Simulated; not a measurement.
# Au4In2Ge4, a composed functional: a self-consistent calculation at fixed positions

Program: an electronic-structure code (development build), plane waves with its own PAW datasets. The cell is a known structure type with other elements put in, at an estimated volume. It was generated, and needn't be a real material.

## Input

Lengths are in Å, energies in eV and positions fractional. Keys for the starting density, mixing and convergence are left out.

```yaml
crystal:
  lattice:
    - [7.00898, 0.0, 0.0]
    - [0.0, 7.00898, 0.0]
    - [0.0, 0.0, 4.018384]
  atoms:
    - { symbol: Au, position: [0.17773, 0.67773, 0.5] }
    - { symbol: Au, position: [0.32227, 0.17773, 0.5] }
    - { symbol: Au, position: [0.82227, 0.32227, 0.5] }
    - { symbol: Au, position: [0.67773, 0.82227, 0.5] }
    - { symbol: In, position: [0.0, 0.0, 0.0] }
    - { symbol: In, position: [0.5, 0.5, 0.0] }
    - { symbol: Ge, position: [0.37749, 0.87749, 0.0] }
    - { symbol: Ge, position: [0.12251, 0.37749, 0.0] }
    - { symbol: Ge, position: [0.62251, 0.12251, 0.0] }
    - { symbol: Ge, position: [0.87749, 0.62251, 0.0] }
kpoints:
  mp_grid: { grid: [2, 2, 3], shift: [0, 0, 0] }
magnetization:
  spin_polarized: false
scf:
  occupations: { method: fermi_dirac }
hamiltonian:
  pseudopotentials: { kind: paw }
  xc: { exchange: pbe, correlation: pbe, exx: { coeff: 0.062 } }
basis:
  ecutwfc: 420
```

## Result

The hybrid ran on the mesh above. Its free energy and density were then corrected to a 3×3×5 mesh, by adding the change that a PBE run showed between the two meshes.

- Free energy: -80972.9628 eV per cell, -8097.2963 eV per atom (its zero depends on the PAW datasets)
- Valence electrons: 158
- k-points at the start of the run: 6
- Spin: not polarised

Electrons near each atom are the smooth valence density's integral over a sphere (radii in Å: Au 1.40, In 1.40, Ge 1.40). The spheres may overlap, only waves up to 11 Å⁻¹ are summed, and the values aren't ionic charges.

| Atom | Electrons |
|---|---|
| Au 1 | 17.78 |
| Au 2 | 17.78 |
| Au 3 | 17.78 |
| Au 4 | 17.78 |
| In 5 | 11.46 |
| In 6 | 11.46 |
| Ge 7 | 12.88 |
| Ge 8 | 12.88 |
| Ge 9 | 12.88 |
| Ge 10 | 12.88 |

Long-wave Fourier components of the smooth valence density, as its integral over the cell times exp(-iG·r), in electrons:

| h k l | d, Å | Re | Im |
|---|---|---|---|
| 1 1 0 | 4.956 | -16.1 | 0.00 |
| 1 -1 0 | 4.956 | -16.1 | 0.00 |
| 0 0 1 | 4.018 | 5.50 | 0.00 |
| 0 2 0 | 3.505 | -14.3 | 0.00 |
| 2 0 0 | 3.505 | -14.3 | 0.00 |
| 1 2 0 | 3.135 | -7.04 | 0.00 |
| 1 -2 0 | 3.135 | 7.04 | 0.00 |
| 2 1 0 | 3.135 | 7.04 | 0.00 |
| 2 -1 0 | 3.135 | -7.04 | 0.00 |
| 1 1 1 | 3.121 | 4.61 | 0.00 |
| 1 1 -1 | 3.121 | 4.61 | 0.00 |
| 1 -1 1 | 3.121 | 4.61 | 0.00 |
| 1 -1 -1 | 3.121 | 4.61 | 0.00 |
| 0 2 1 | 2.641 | 39.9 | 0.00 |

This state isn't known to be the ground state.
